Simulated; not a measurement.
# O6Ba2B2Ca, a composed functional: a self-consistent calculation at fixed positions

Program: an electronic-structure code (development build), plane waves with its own PAW datasets. The cell is strained, with displaced atoms. It was generated, and needn't be a real material.

## Input

Lengths are in Å, energies in eV and positions fractional. Keys for the starting density, mixing and convergence are left out.

```yaml
crystal:
  lattice:
    - [0.024281, 5.442604, 0.025404]
    - [4.848907, -2.699765, -0.033488]
    - [-1.53975, 2.687277, -5.812767]
  atoms:
    - { symbol: O, position: [0.281636, 0.377775, 0.823784] }
    - { symbol: O, position: [0.722221, 0.635947, 0.184295] }
    - { symbol: Ba, position: [0.217665, 0.750852, 0.315652] }
    - { symbol: Ba, position: [0.795192, 0.248971, 0.673682] }
    - { symbol: O, position: [0.291168, 0.756569, 0.722843] }
    - { symbol: O, position: [0.262705, 0.255213, 0.276544] }
    - { symbol: O, position: [0.695876, 0.250487, 0.266838] }
    - { symbol: O, position: [0.740274, 0.756975, 0.722401] }
    - { symbol: B, position: [0.435504, 0.621176, 0.760829] }
    - { symbol: B, position: [0.547294, 0.371571, 0.254578] }
    - { symbol: Ca, position: [0.995694, 0.995971, 0.00041] }
kpoints:
  mp_grid: { grid: [4, 4, 3], shift: [0.5, 0.0, 0.5] }
magnetization:
  spin_polarized: false
scf:
  occupations: { method: fermi_dirac }
  lower_state_search: "off"
hamiltonian:
  pseudopotentials: { kind: paw }
  xc:
    exchange: { pbe: { weight: 1.0, kappa: 0.99, mu: 0.1099 } }
    correlation: pbe
basis:
  ecutwfc: 420
```

## Result

- Free energy: -17134.2755 eV per cell, -1557.6614 eV per atom (its zero depends on the PAW datasets)
- Energy extrapolated to zero smearing: -17134.2755 eV per cell
- Valence electrons: 72
- k-points at the start of the run: 24
- Spin: not polarised

Electrons near each atom are the smooth valence density's integral over a sphere (radii in Å: O 0.95, Ba 1.40, B 1.15, Ca 1.40). The spheres may overlap, only waves up to 11 Å⁻¹ are summed, and the values aren't ionic charges.

| Atom | Electrons |
|---|---|
| O 1 | 5.86 |
| O 2 | 5.76 |
| Ba 3 | 7.37 |
| Ba 4 | 7.37 |
| O 5 | 5.77 |
| O 6 | 5.89 |
| O 7 | 5.89 |
| O 8 | 5.81 |
| B 9 | 5.15 |
| B 10 | 5.59 |
| Ca 11 | 8.65 |

Long-wave Fourier components of the smooth valence density, as the integral over the cell of the density times exp(-iG·r), in electrons:

| h k l | d, Å | Re | Im |
|---|---|---|---|
| 0 0 1 | 5.832 | 3.43 | -0.43 |
| 0 1 0 | 4.702 | -2.51 | 0.51 |
| 1 0 0 | 4.600 | 0.79 | -0.17 |
| 1 -1 1 | 4.548 | 0.74 | -0.25 |
| 0 1 -1 | 4.220 | 10.4 | -0.13 |
| 1 -1 0 | 4.189 | 7.27 | 0.42 |
| 1 0 1 | 4.185 | 6.27 | 0.78 |
| 0 1 1 | 3.277 | -4.22 | 0.42 |
| 1 0 -1 | 3.223 | 2.76 | -0.69 |
| 1 -1 2 | 3.186 | 2.72 | 1.32 |
| 0 0 2 | 2.916 | -23.7 | -0.39 |
| 1 -1 -1 | 2.835 | 21.5 | 0.38 |
| 1 0 2 | 2.820 | 22.4 | -0.33 |
| 0 1 -2 | 2.818 | 5.08 | 0.41 |

This state isn't known to be the ground state.
